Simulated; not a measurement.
# Gd2AgIn, PBE: a self-consistent calculation at fixed positions

Program: an electronic-structure code (development build), plane waves with its own PAW datasets. The cell is disordered. It was generated, and needn't be a real material.

## Input

Lengths are in Å, energies in eV and positions fractional. Keys for the starting density, mixing and convergence are left out.

```yaml
crystal:
  lattice:
    - [4.272821, -1.479861, -0.809486]
    - [3.206873, 4.120911, -0.852441]
    - [0.690936, -0.27531, 5.080506]
  atoms:
    - { symbol: Gd, position: [0.594615, 0.202237, 0.471381] }
    - { symbol: Ag, position: [0.22744, 0.078673, 0.903639] }
    - { symbol: In, position: [0.524223, 0.685924, 0.208858] }
    - { symbol: Gd, position: [0.934228, 0.642796, 0.743637] }
kpoints:
  mp_grid: { grid: [4, 4, 4], shift: [0.5, 0.5, 0.5] }
magnetization:
  spin_polarized: false
scf:
  occupations: { method: fermi_dirac }
  lower_state_search: "off"
hamiltonian:
  pseudopotentials: { kind: paw }
  xc: pbe
basis:
  ecutwfc: 420
```

## Result

- Free energy: -31838.9070 eV per cell, -7959.7267 eV per atom (its zero depends on the PAW datasets)
- Energy extrapolated to zero smearing: -31838.0583 eV per cell
- Valence electrons: 68
- k-points at the start of the run: 32
- Spin: not polarised

Electrons near each atom are the smooth valence density's integral over a sphere (radii in Å: Gd 1.40, Ag 1.40, In 1.40). The spheres may overlap, only waves up to 11 Å⁻¹ are summed, and the values aren't ionic charges.

| Atom | Electrons |
|---|---|
| Gd 1 | 15.89 |
| Ag 2 | 18.08 |
| In 3 | 11.58 |
| Gd 4 | 15.88 |

Long-wave Fourier components of the smooth valence density, as its integral over the cell times exp(-iG·r), in electrons:

| h k l | d, Å | Re | Im |
|---|---|---|---|
| 0 0 1 | 5.098 | 1.34 | 11.0 |
| 0 1 0 | 4.940 | 5.47 | -0.58 |
| 1 0 0 | 4.318 | -6.34 | -0.89 |
| 1 1 0 | 3.993 | -10.5 | -4.86 |
| 0 1 -1 | 3.772 | 6.14 | 5.32 |
| 0 1 1 | 3.358 | 6.10 | 9.26 |
| 1 0 1 | 3.310 | 13.8 | 3.90 |
| 1 1 -1 | 3.281 | -2.38 | -8.01 |
| 1 0 -1 | 3.279 | 2.90 | -37.8 |
| 1 1 1 | 3.021 | -9.16 | -35.9 |
| 1 -1 0 | 2.812 | 0.54 | -19.5 |
| 1 2 0 | 2.550 | 7.58 | -12.3 |
| 0 0 2 | 2.549 | -2.25 | 9.61 |
| 1 -1 1 | 2.541 | 31.1 | -0.51 |

This state isn't known to be the ground state.
